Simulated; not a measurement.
# Ge3La3Pd3, a composed functional: a self-consistent calculation at fixed positions

Program: an electronic-structure code (development build), plane waves with its own PAW datasets. The cell is a known structure type with other elements put in, at an estimated volume. It was generated, and needn't be a real material.

## Input

Lengths are in Å, energies in eV and positions fractional. Keys for the starting density, mixing and convergence are left out.

```yaml
crystal:
  lattice:
    - [3.712257, 6.429815, 0.0]
    - [-3.712257, 6.429815, 0.0]
    - [0.0, 0.0, 3.8734]
  atoms:
    - { symbol: Ge, position: [0.2487, 0.7513, 0.5] }
    - { symbol: Ge, position: [0.7513, 0.0, 0.5] }
    - { symbol: Ge, position: [0.0, 0.2487, 0.5] }
    - { symbol: La, position: [0.5868, 0.4132, 0.0] }
    - { symbol: La, position: [0.4132, 0.0, 0.0] }
    - { symbol: La, position: [0.0, 0.5868, 0.0] }
    - { symbol: Pd, position: [0.3333, 0.3334, 0.5] }
    - { symbol: Pd, position: [0.6667, 0.6666, 0.5] }
    - { symbol: Pd, position: [0.0, 0.0, 0.0] }
kpoints:
  mp_grid: { grid: [3, 3, 5], shift: [0.0, 0.0, 0.0] }
magnetization:
  spin_polarized: false
scf:
  occupations: { method: fermi_dirac }
  lower_state_search: "off"
hamiltonian:
  pseudopotentials: { kind: paw }
  xc: { exchange: { slater: 0.33, b88: 0.67 }, correlation: lda }
basis:
  ecutwfc: 420
```

## Result

- Free energy: -52594.1008 eV per cell, -5843.7890 eV per atom (its zero depends on the PAW datasets)
- Energy extrapolated to zero smearing: -52594.0586 eV per cell
- Valence electrons: 129
- k-points at the start of the run: 12
- Spin: not polarised

Electrons near each atom are the smooth valence density's integral over a sphere (radii in Å: Ge 1.40, La 1.40, Pd 1.40). The spheres may overlap, only waves up to 11 Å⁻¹ are summed, and the values aren't ionic charges.

| Atom | Electrons |
|---|---|
| Ge 1 | 12.99 |
| Ge 2 | 12.99 |
| Ge 3 | 12.99 |
| La 4 | 8.38 |
| La 5 | 8.38 |
| La 6 | 8.38 |
| Pd 7 | 17.48 |
| Pd 8 | 17.48 |
| Pd 9 | 17.48 |

Long-wave Fourier components of the smooth valence density, as the integral over the cell of the density times exp(-iG·r), in electrons:

| h k l | d, Å | Re | Im |
|---|---|---|---|
| 0 1 0 | 6.430 | 6.84 | 0.00 |
| 1 1 0 | 6.430 | 6.86 | 0.00 |
| 1 0 0 | 6.430 | 6.86 | 0.00 |
| 0 0 1 | 3.873 | -29.5 | 0.00 |
| 1 2 0 | 3.712 | 22.9 | 10.9 |
| 1 -1 0 | 3.712 | 22.9 | 10.9 |
| 2 1 0 | 3.712 | 22.9 | -10.9 |
| 0 1 1 | 3.318 | 11.5 | 0.00 |
| 0 1 -1 | 3.318 | 11.5 | 0.00 |
| 1 0 1 | 3.318 | 11.5 | 0.00 |
| 1 0 -1 | 3.318 | 11.5 | 0.00 |
| 1 1 1 | 3.318 | 11.5 | 0.00 |
| 1 1 -1 | 3.318 | 11.5 | 0.00 |
| 0 2 0 | 3.215 | -1.49 | 0.00 |

This state isn't known to be the ground state.
